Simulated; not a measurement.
# BrPtC7H4, a composed functional: a self-consistent calculation at fixed positions

Program: an electronic-structure code (development build), plane waves with its own PAW datasets. The cell is disordered. It was generated, and needn't be a real material.

## Input

Lengths are in Å, energies in eV and positions fractional. Keys for the starting density, mixing and convergence are left out.

```yaml
crystal:
  lattice:
    - [6.66804, -0.003997, 0.547449]
    - [0.25537, 5.098468, 0.467172]
    - [-0.123608, -0.484455, 5.350048]
  atoms:
    - { symbol: Br, position: [0.713495, 0.815102, 0.431871] }
    - { symbol: Pt, position: [0.157578, 0.63071, 0.62237] }
    - { symbol: C, position: [0.511309, 0.386624, 0.280779] }
    - { symbol: C, position: [0.365751, 0.114065, 0.602834] }
    - { symbol: C, position: [0.851627, 0.517382, 0.013272] }
    - { symbol: H, position: [0.188743, 0.337006, 0.044769] }
    - { symbol: H, position: [0.821593, 0.366063, 0.644601] }
    - { symbol: C, position: [0.385233, 0.969478, 0.156836] }
    - { symbol: C, position: [0.033387, 0.141219, 0.425047] }
    - { symbol: H, position: [0.486383, 0.804068, 0.799482] }
    - { symbol: H, position: [0.3949, 0.558248, 0.972532] }
    - { symbol: C, position: [0.967526, 0.977428, 0.015327] }
    - { symbol: C, position: [0.644849, 0.134288, 0.870361] }
kpoints:
  mp_grid: { grid: [3, 4, 4], shift: [0.5, 0.0, 0.5] }
magnetization:
  spin_polarized: false
scf:
  occupations: { method: fermi_dirac, width: 0.0245 }
  lower_state_search: "off"
hamiltonian:
  pseudopotentials: { kind: paw }
  xc: { exchange: { b88: 0.88, rpbe: 0.12 }, correlation: pbesol }
basis:
  ecutwfc: 420
```

## Result

- Free energy: -17162.7338 eV per cell, -1320.2103 eV per atom (its zero depends on the PAW datasets)
- Energy extrapolated to zero smearing: -17162.7256 eV per cell
- Valence electrons: 57
- k-points at the start of the run: 24
- Spin: not polarised

Electrons near each atom are the smooth valence density's integral over a sphere (radii in Å: Br 1.40, Pt 1.40, C 1.06, H 0.66). The spheres may overlap, only waves up to 11 Å⁻¹ are summed, and the values aren't ionic charges.

| Atom | Electrons |
|---|---|
| Br 1 | 5.81 |
| Pt 2 | 16.39 |
| C 3 | 2.92 |
| C 4 | 2.94 |
| C 5 | 2.88 |
| H 6 | 0.41 |
| H 7 | 0.44 |
| C 8 | 2.91 |
| C 9 | 2.91 |
| H 10 | 0.44 |
| H 11 | 0.44 |
| C 12 | 2.89 |
| C 13 | 2.94 |

Long-wave Fourier components of the smooth valence density, as its integral over the cell times exp(-iG·r), in electrons:

| h k l | d, Å | Re | Im |
|---|---|---|---|
| 1 0 0 | 6.668 | 4.98 | -7.58 |
| 0 0 1 | 5.364 | -9.84 | 6.08 |
| 0 1 0 | 5.118 | -2.36 | 7.65 |
| 1 0 1 | 4.305 | 3.89 | 14.0 |
| 1 1 0 | 4.176 | -0.57 | 11.2 |
| 1 0 -1 | 4.065 | -10.7 | 2.89 |
| 1 -1 0 | 3.953 | -9.66 | -0.08 |
| 0 1 -1 | 3.709 | 9.26 | -1.22 |
| 0 1 1 | 3.697 | -0.89 | -11.9 |
| 1 1 1 | 3.351 | -8.03 | -5.57 |
| 2 0 0 | 3.334 | -2.31 | -7.22 |
| 1 1 -1 | 3.242 | 10.6 | -7.88 |
| 1 -1 1 | 3.241 | 1.65 | -15.6 |
| 1 -1 -1 | 3.127 | 4.97 | 8.71 |

This state isn't known to be the ground state.
